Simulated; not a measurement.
# Li4Cu2O4, r2SCAN +U: a self-consistent calculation at fixed positions

Program: an electronic-structure code (development build), plane waves with its own PAW datasets. The cell is a slab in vacuum. It was generated, and needn't be a real material.

## Input

Lengths are in Å, energies in eV and positions fractional. Keys for the starting density, mixing and convergence are left out.

```yaml
crystal:
  lattice:
    - [3.620205, 0.0, 0.0]
    - [1.572427, 5.082424, 0.0]
    - [0.0, 0.0, 13.633743]
  atoms:
    - { symbol: Li, position: [0.732585, 0.518638, 0.087519] }
    - { symbol: Li, position: [0.678779, 0.761312, 0.281679] }
    - { symbol: Li, position: [0.110584, 0.725322, 0.166208] }
    - { symbol: Li, position: [0.992366, 0.9957, 0.373796] }
    - { symbol: Cu, position: [0.491648, 0.06757, 0.044115], spin: 1.0 }
    - { symbol: Cu, position: [0.35129, 0.246947, 0.2177], spin: 1.0 }
    - { symbol: O, position: [0.324364, 0.387421, 0.089732] }
    - { symbol: O, position: [0.251935, 0.619251, 0.290302] }
    - { symbol: O, position: [0.587354, 0.872733, 0.149212] }
    - { symbol: O, position: [0.479142, 0.108821, 0.351873] }
kpoints:
  mp_grid: { grid: [5, 4, 1], shift: [0.5, 0.5, 0.0] }
magnetization:
  spin_polarized: true
scf:
  occupations: { method: fermi_dirac }
hamiltonian:
  pseudopotentials: { kind: paw }
  xc: r2scan
  hubbard:
    projectors: all-electron-ortho-atomic
    sites: [{ species: Cu, l: d, u_eff: 5.13 }]
basis:
  ecutwfc: 500
```

## Result

- Free energy: -16355.4056 eV per cell, -1635.5406 eV per atom (its zero depends on the PAW datasets)
- Energy extrapolated to zero smearing: -16355.3719 eV per cell
- Valence electrons: 74
- k-points at the start of the run: 10
- Spin: collinear
- Total spin moment of the cell: about 0.0 μB

Electrons near each atom are the smooth valence density's integral over a sphere (radii in Å: Li 1.40, Cu 1.40, O 0.95). The spheres may overlap, only waves up to 11 Å⁻¹ are summed, and the values aren't ionic charges. The spin moments are the program's own, from other spheres that don't overlap.

| Atom | Electrons | Spin moment, μB |
|---|---|---|
| Li 1 | 3.54 | 0.00 |
| Li 2 | 3.87 | 0.00 |
| Li 3 | 4.19 | 0.00 |
| Li 4 | 3.32 | 0.00 |
| Cu 5 | 19.54 | -0.06 |
| Cu 6 | 18.78 | 0.56 |
| O 7 | 5.79 | 0.03 |
| O 8 | 5.56 | -0.23 |
| O 9 | 5.77 | 0.04 |
| O 10 | 5.57 | -0.24 |

Long-wave Fourier components of the smooth valence density, as its integral over the cell times exp(-iG·r), in electrons:

| h k l | d, Å | Re | Im |
|---|---|---|---|
| 0 0 1 | 13.634 | 26.5 | -50.9 |
| 0 0 2 | 6.817 | -9.74 | -19.7 |
| 0 1 0 | 5.082 | 15.5 | -18.3 |
| 0 1 1 | 4.762 | -3.37 | -13.8 |
| 0 1 -1 | 4.762 | 20.0 | -3.48 |
| 0 0 3 | 4.545 | 5.37 | -5.88 |
| 0 1 2 | 4.075 | 4.02 | -0.14 |
| 0 1 -2 | 4.075 | 17.2 | 2.59 |
| 1 0 0 | 3.458 | -33.5 | -17.9 |
| 0 0 4 | 3.408 | 5.82 | -12.0 |
| 0 1 3 | 3.388 | 10.4 | -10.6 |
| 0 1 -3 | 3.388 | 8.76 | 10.6 |
| 1 1 0 | 3.358 | -32.1 | 23.1 |
| 1 0 1 | 3.352 | -34.2 | 16.4 |

This state isn't known to be the ground state.
